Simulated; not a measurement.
# GaNi2Mn, BLYP: a self-consistent calculation at fixed positions

Program: an electronic-structure code (development build), plane waves with its own PAW datasets. The cell is a crystal's, with a point defect. It was generated, and needn't be a real material.

## Input

Lengths are in Å, energies in eV and positions fractional. Keys for the starting density, mixing and convergence are left out.

```yaml
crystal:
  lattice:
    - [0.018655, 2.903196, 2.893999]
    - [2.808278, 0.027508, 2.885146]
    - [2.90407, 2.990135, -0.068284]
  atoms:
    - { symbol: Ga, position: [0.001651, 0.034837, 0.007132] }
    - { symbol: Ni, position: [0.249719, 0.23598, 0.276758] }
    - { symbol: Ni, position: [0.716049, 0.789823, 0.749211] }
    - { symbol: Mn, position: [0.489998, 0.512569, 0.520268] }
kpoints:
  mp_grid: { grid: [5, 6, 5], shift: [0.5, 0.0, 0.5] }
magnetization:
  spin_polarized: false
scf:
  occupations: { method: fermi_dirac }
  lower_state_search: "off"
hamiltonian:
  pseudopotentials: { kind: paw }
  xc: blyp
basis:
  ecutwfc: 420
```

## Result

- Free energy: -19395.1119 eV per cell, -4848.7780 eV per atom (its zero depends on the PAW datasets)
- Energy extrapolated to zero smearing: -19394.9668 eV per cell
- Valence electrons: 64
- k-points at the start of the run: 76
- Spin: not polarised

Electrons near each atom are the smooth valence density's integral over a sphere (radii in Å: Ga 1.40, Ni 1.38, Mn 1.40). The spheres may overlap, only waves up to 11 Å⁻¹ are summed, and the values aren't ionic charges.

| Atom | Electrons |
|---|---|
| Ga 1 | 12.41 |
| Ni 2 | 17.87 |
| Ni 3 | 17.89 |
| Mn 4 | 14.67 |

Long-wave Fourier components of the smooth valence density, as its integral over the cell times exp(-iG·r), in electrons:

| h k l | d, Å | Re | Im |
|---|---|---|---|
| 0 0 1 | 3.446 | -3.93 | 1.20 |
| 1 1 1 | 3.340 | -1.06 | -1.06 |
| 1 0 0 | 3.312 | -4.45 | -1.12 |
| 0 1 0 | 3.296 | 3.14 | -1.60 |
| 1 0 1 | 2.931 | -7.25 | -1.86 |
| 1 1 0 | 2.922 | -7.90 | -2.94 |
| 0 1 1 | 2.845 | -7.76 | -0.09 |
| 0 1 -1 | 2.090 | 35.9 | -0.85 |
| 1 1 2 | 2.082 | 35.6 | -7.25 |
| 1 0 -1 | 2.066 | 35.8 | 5.75 |
| 2 1 1 | 2.050 | 35.6 | -1.48 |
| 1 2 1 | 2.012 | 34.1 | -7.78 |
| 1 -1 0 | 2.002 | 34.0 | 6.27 |
| 1 0 2 | 1.796 | 5.04 | 0.35 |

This state isn't known to be the ground state.
